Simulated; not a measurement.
# Si2Os2Ho, PBE with spin-orbit coupling: a self-consistent calculation at fixed positions

Program: an electronic-structure code (development build), plane waves with its own PAW datasets. The cell is strained, with displaced atoms. It was generated, and needn't be a real material.

## Input

Lengths are in Å, energies in eV and positions fractional. Keys for the starting density, mixing and convergence are left out.

```yaml
crystal:
  lattice:
    - [-0.039149, 4.084961, -0.014388]
    - [4.047405, -0.039149, -0.013071]
    - [2.019444, 2.039766, -4.720371]
  atoms:
    - { symbol: Si, position: [0.377742, 0.374016, 0.225112] }
    - { symbol: Si, position: [0.614997, 0.624169, 0.788584] }
    - { symbol: Os, position: [0.771266, 0.214098, 0.479289], spin: 2, spin_axis: [0.79936, -0.58025, 0.15599] }
    - { symbol: Os, position: [0.275572, 0.776, 0.46905], spin: 2, spin_axis: [0.79936, -0.58025, 0.15599] }
    - { symbol: Ho, position: [0.982164, 0.994349, 0.033336], spin: 4, spin_axis: [0.79936, -0.58025, 0.15599] }
kpoints:
  mp_grid: { grid: [5, 5, 4], shift: [0.5, 0.0, 0.5] }
magnetization:
  noncollinear: true
  spin_orbit: true
scf:
  occupations: { method: fermi_dirac }
hamiltonian:
  pseudopotentials: { kind: paw_fr }
  xc: pbe
basis:
  ecutwfc: 420
```

## Result

- Free energy: -35432.9801 eV per cell, -7086.5960 eV per atom (its zero depends on the PAW datasets)
- Energy extrapolated to zero smearing: -35432.9026 eV per cell
- Valence electrons: 61
- k-points at the start of the run: 100
- Spin: spinor wavefunctions
- Total spin moment of the cell: about (-0.4, -1.6, -3.2) μB

Electrons near each atom are the smooth valence density's integral over a sphere (radii in Å: Si 1.40, Os 1.40, Ho 1.40). The spheres may overlap, only waves up to 11 Å⁻¹ are summed, and the values aren't ionic charges. The spin moments are the program's own, under a smooth weight round each atom that overlaps its neighbours', so an atom can show some of a neighbour's spin and they needn't add up to the total.

| Atom | Electrons | Spin moment (x, y, z), μB |
|---|---|---|
| Si 1 | 4.73 | 0.00, 0.00, 0.00 |
| Si 2 | 4.17 | 0.00, 0.00, 0.00 |
| Os 3 | 15.26 | -0.01, -0.02, -0.03 |
| Os 4 | 15.22 | 0.00, -0.01, -0.03 |
| Ho 5 | 19.04 | -0.39, -1.55, -3.02 |

Long-wave Fourier components of the smooth valence density, as its integral over the cell times exp(-iG·r), in electrons:

| h k l | d, Å | Re | Im |
|---|---|---|---|
| 0 0 1 | 4.707 | -7.18 | -7.73 |
| 1 0 1 | 3.757 | 12.0 | -1.45 |
| 1 0 0 | 3.737 | 12.4 | 1.70 |
| 0 1 1 | 3.727 | 8.64 | -3.26 |
| 0 1 0 | 3.709 | 17.1 | 0.64 |
| 1 -1 0 | 2.903 | -1.85 | 4.17 |
| 1 1 1 | 2.847 | -2.08 | -1.63 |
| 1 0 2 | 2.497 | 12.3 | -3.38 |
| 0 1 2 | 2.488 | 12.9 | -3.68 |
| 1 0 -1 | 2.480 | 12.2 | 3.47 |
| 0 1 -1 | 2.472 | 8.54 | 3.25 |
| 1 -1 1 | 2.471 | 25.6 | -1.78 |
| 1 -1 -1 | 2.470 | 24.7 | -1.49 |
| 1 1 2 | 2.447 | 25.1 | -0.17 |

This state isn't known to be the ground state. An open f shell has many self-consistent states, and a run often ends in a higher one.
